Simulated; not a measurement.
# O3Na2Tl2, r2SCAN: a self-consistent calculation at fixed positions

Program: an electronic-structure code (development build), plane waves with its own PAW datasets. The cell is a crystal's, with a point defect. It was generated, and needn't be a real material.

## Input

Lengths are in Å, energies in eV and positions fractional. Keys for the starting density, mixing and convergence are left out.

```yaml
crystal:
  lattice:
    - [5.042708, 2.904341, -0.007204]
    - [-1.677952, 2.89923, -0.00172]
    - [-0.005977, -1.939532, 5.521131]
  atoms:
    - { symbol: O, position: [0.11197, 0.348623, 0.780567] }
    - { symbol: O, position: [0.390582, 0.073629, 0.253843] }
    - { symbol: O, position: [0.885328, 0.540309, 0.238362] }
    - { symbol: Na, position: [0.268158, 0.71438, 0.463347] }
    - { symbol: Na, position: [0.775879, 0.230105, 0.50448] }
    - { symbol: Tl, position: [0.978489, 0.997995, 0.016162] }
    - { symbol: Tl, position: [0.481296, 0.46314, 0.973153] }
kpoints:
  mp_grid: { grid: [3, 6, 3], shift: [0.0, 0.5, 0.5] }
magnetization:
  spin_polarized: false
scf:
  occupations: { method: fermi_dirac, width: 0.0178 }
  lower_state_search: "off"
hamiltonian:
  pseudopotentials: { kind: paw }
  xc: r2scan
basis:
  ecutwfc: 500
```

## Result

- Free energy: -27599.0103 eV per cell, -3942.7158 eV per atom (its zero depends on the PAW datasets)
- Energy extrapolated to zero smearing: -27599.0103 eV per cell
- Valence electrons: 62
- k-points at the start of the run: 27
- Spin: not polarised

Electrons near each atom are the smooth valence density's integral over a sphere (radii in Å: O 0.95, Na 1.40, Tl 1.40). The spheres may overlap, only waves up to 11 Å⁻¹ are summed, and the values aren't ionic charges.

| Atom | Electrons |
|---|---|
| O 1 | 5.60 |
| O 2 | 5.60 |
| O 3 | 5.66 |
| Na 4 | 8.49 |
| Na 5 | 8.42 |
| Tl 6 | 11.32 |
| Tl 7 | 11.32 |

Long-wave Fourier components of the smooth valence density, as its integral over the cell times exp(-iG·r), in electrons:

| h k l | d, Å | Re | Im |
|---|---|---|---|
| 1 0 0 | 5.729 | 4.44 | -3.41 |
| 0 0 1 | 5.519 | 6.29 | -6.65 |
| 1 0 -1 | 4.377 | -1.15 | -2.04 |
| 1 0 1 | 3.666 | 2.38 | 1.74 |
| 0 1 -1 | 3.206 | -5.03 | 2.17 |
| 0 1 0 | 3.204 | -3.65 | -6.58 |
| 2 0 0 | 2.865 | 2.39 | 11.1 |
| 1 -1 0 | 2.862 | -3.36 | 0.62 |
| 1 1 -1 | 2.858 | 0.70 | -0.82 |
| 0 0 2 | 2.760 | 11.8 | 4.75 |
| 2 0 -1 | 2.747 | 11.6 | -2.15 |
| 1 -1 1 | 2.741 | 13.4 | 2.92 |
| 1 1 0 | 2.736 | 12.8 | -0.35 |
| 1 0 -2 | 2.676 | -7.17 | 6.32 |

This state isn't known to be the ground state.
